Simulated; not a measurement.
# V2O2I2, PBE +U: a self-consistent calculation at fixed positions

Program: an electronic-structure code (development build), plane waves with its own PAW datasets. The cell is a known structure type with other elements put in, then strained and with its atoms displaced. It was generated, and needn't be a real material.

## Input

Lengths are in Å, energies in eV and positions fractional. Keys for the starting density, mixing and convergence are left out.

```yaml
crystal:
  lattice:
    - [3.895655, -0.009955, -0.009513]
    - [-0.009955, 3.955286, -0.037966]
    - [-0.018044, -0.072009, 7.431455]
  atoms:
    - { symbol: V, position: [0.94678, 0.477327, 0.136012] }
    - { symbol: V, position: [0.525855, 0.967186, 0.833516] }
    - { symbol: O, position: [0.963771, 0.993727, 0.994245] }
    - { symbol: O, position: [0.546592, 0.534164, 0.02455] }
    - { symbol: I, position: [0.958271, 0.473854, 0.647575] }
    - { symbol: I, position: [0.471194, 0.995097, 0.362009] }
kpoints:
  mp_grid: { grid: [5, 5, 3], shift: [0.0, 0.5, 0.5] }
magnetization:
  spin_polarized: true
scf:
  occupations: { method: fermi_dirac, width: 0.0216 }
hamiltonian:
  pseudopotentials: { kind: paw }
  xc: pbe
  hubbard:
    projectors: all-electron-ortho-atomic
    sites: [{ species: V, l: d, u: 2.32, j: 0.63 }]
basis:
  ecutwfc: 420
```

## Result

- Free energy: -21983.2632 eV per cell, -3663.8772 eV per atom (its zero depends on the PAW datasets)
- Energy extrapolated to zero smearing: -21983.2632 eV per cell
- Valence electrons: 72
- k-points at the start of the run: 38
- Spin: collinear
- Total spin moment of the cell: about 4.0 μB

Electrons near each atom are the smooth valence density's integral over a sphere (radii in Å: V 1.40, O 0.95, I 1.40). The spheres may overlap, only waves up to 11 Å⁻¹ are summed, and the values aren't ionic charges. The spin moments are the program's own, from other spheres that don't overlap.

| Atom | Electrons | Spin moment, μB |
|---|---|---|
| V 1 | 12.15 | 1.37 |
| V 2 | 11.66 | 1.76 |
| O 3 | 5.57 | -0.10 |
| O 4 | 5.66 | -0.09 |
| I 5 | 15.15 | -0.04 |
| I 6 | 15.13 | -0.04 |

Long-wave Fourier components of the smooth valence density, as its integral over the cell times exp(-iG·r), in electrons:

| h k l | d, Å | Re | Im |
|---|---|---|---|
| 0 0 1 | 7.430 | 5.89 | 1.19 |
| 0 1 0 | 3.955 | 0.21 | 0.28 |
| 1 0 0 | 3.896 | -0.57 | 8.37 |
| 0 0 2 | 3.715 | -1.38 | -1.94 |
| 0 1 -1 | 3.519 | -1.24 | 4.68 |
| 0 1 1 | 3.463 | -2.56 | -0.24 |
| 1 0 -1 | 3.457 | 4.73 | 0.62 |
| 1 0 1 | 3.443 | -0.85 | 8.83 |
| 1 -1 0 | 2.782 | -25.2 | -0.53 |
| 1 1 0 | 2.768 | -24.6 | -10.7 |
| 0 1 -2 | 2.734 | 2.55 | -32.8 |
| 1 0 -2 | 2.695 | -3.63 | 30.2 |
| 0 1 2 | 2.682 | -5.23 | 33.8 |
| 1 0 2 | 2.682 | 7.60 | -28.6 |

This state isn't known to be the ground state.
